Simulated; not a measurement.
# Se8Ag2Bi4, PBE: a self-consistent calculation at fixed positions

Program: an electronic-structure code (development build), plane waves with its own PAW datasets. The cell is a known structure type with other elements put in, then strained and with its atoms displaced. It was generated, and needn't be a real material.

## Input

Lengths are in Å, energies in eV and positions fractional. Keys for the starting density, mixing and convergence are left out.

```yaml
crystal:
  lattice:
    - [7.801926, 0.168566, 0.006449]
    - [0.086815, 4.088932, 0.022176]
    - [-2.658362, 0.000675, 10.96473]
  atoms:
    - { symbol: Se, position: [0.054912, 0.257772, 0.151614] }
    - { symbol: Se, position: [0.939413, 0.775699, 0.859635] }
    - { symbol: Se, position: [0.206231, 0.246706, 0.666773] }
    - { symbol: Se, position: [0.824386, 0.710367, 0.338417] }
    - { symbol: Se, position: [0.592284, 0.285181, 0.901082] }
    - { symbol: Se, position: [0.400914, 0.780647, 0.10161] }
    - { symbol: Ag, position: [0.041973, 0.272097, 0.416416] }
    - { symbol: Ag, position: [0.957637, 0.723761, 0.581486] }
    - { symbol: Se, position: [0.70181, 0.255873, 0.590713] }
    - { symbol: Se, position: [0.320611, 0.771787, 0.420285] }
    - { symbol: Bi, position: [0.540359, 0.287708, 0.337596] }
    - { symbol: Bi, position: [0.481666, 0.70811, 0.667039] }
    - { symbol: Bi, position: [0.163164, 0.281111, 0.926293] }
    - { symbol: Bi, position: [0.804777, 0.769775, 0.061933] }
kpoints:
  mp_grid: { grid: [3, 5, 2], shift: [0.0, 0.5, 0.5] }
magnetization:
  spin_polarized: false
scf:
  occupations: { method: fermi_dirac }
  lower_state_search: "off"
hamiltonian:
  pseudopotentials: { kind: paw }
  xc: pbe
basis:
  ecutwfc: 420
```

## Result

- Free energy: -108521.6715 eV per cell, -7751.5480 eV per atom (its zero depends on the PAW datasets)
- Energy extrapolated to zero smearing: -108521.5339 eV per cell
- Valence electrons: 226
- k-points at the start of the run: 15
- Spin: not polarised

Electrons near each atom are the smooth valence density's integral over a sphere (radii in Å: Se 1.40, Ag 1.40, Bi 1.40). The spheres may overlap, only waves up to 11 Å⁻¹ are summed, and the values aren't ionic charges.

| Atom | Electrons |
|---|---|
| Se 1 | 14.94 |
| Se 2 | 15.08 |
| Se 3 | 14.96 |
| Se 4 | 15.07 |
| Se 5 | 14.85 |
| Se 6 | 14.78 |
| Ag 7 | 18.04 |
| Ag 8 | 17.99 |
| Se 9 | 14.99 |
| Se 10 | 14.95 |
| Bi 11 | 12.62 |
| Bi 12 | 12.67 |
| Bi 13 | 12.74 |
| Bi 14 | 12.70 |

Long-wave Fourier components of the smooth valence density, as its integral over the cell times exp(-iG·r), in electrons:

| h k l | d, Å | Re | Im |
|---|---|---|---|
| 0 0 1 | 10.966 | -19.2 | 1.24 |
| 1 0 0 | 7.578 | 22.6 | 2.67 |
| 1 0 -1 | 7.058 | -5.82 | 2.21 |
| 1 0 1 | 5.645 | -5.78 | -1.07 |
| 0 0 2 | 5.483 | 22.6 | 1.55 |
| 1 0 -2 | 5.040 | 15.1 | -1.45 |
| 0 1 0 | 4.086 | -10.9 | -0.57 |
| 1 0 2 | 4.017 | 2.71 | 4.70 |
| 2 0 -1 | 3.873 | -15.0 | -0.86 |
| 0 1 1 | 3.842 | 12.6 | -0.26 |
| 0 1 -1 | 3.816 | 0.83 | 1.54 |
| 2 0 0 | 3.789 | 22.5 | 2.24 |
| 1 1 0 | 3.665 | -16.1 | -5.89 |
| 0 0 3 | 3.655 | 18.8 | 1.07 |

This state isn't known to be the ground state.
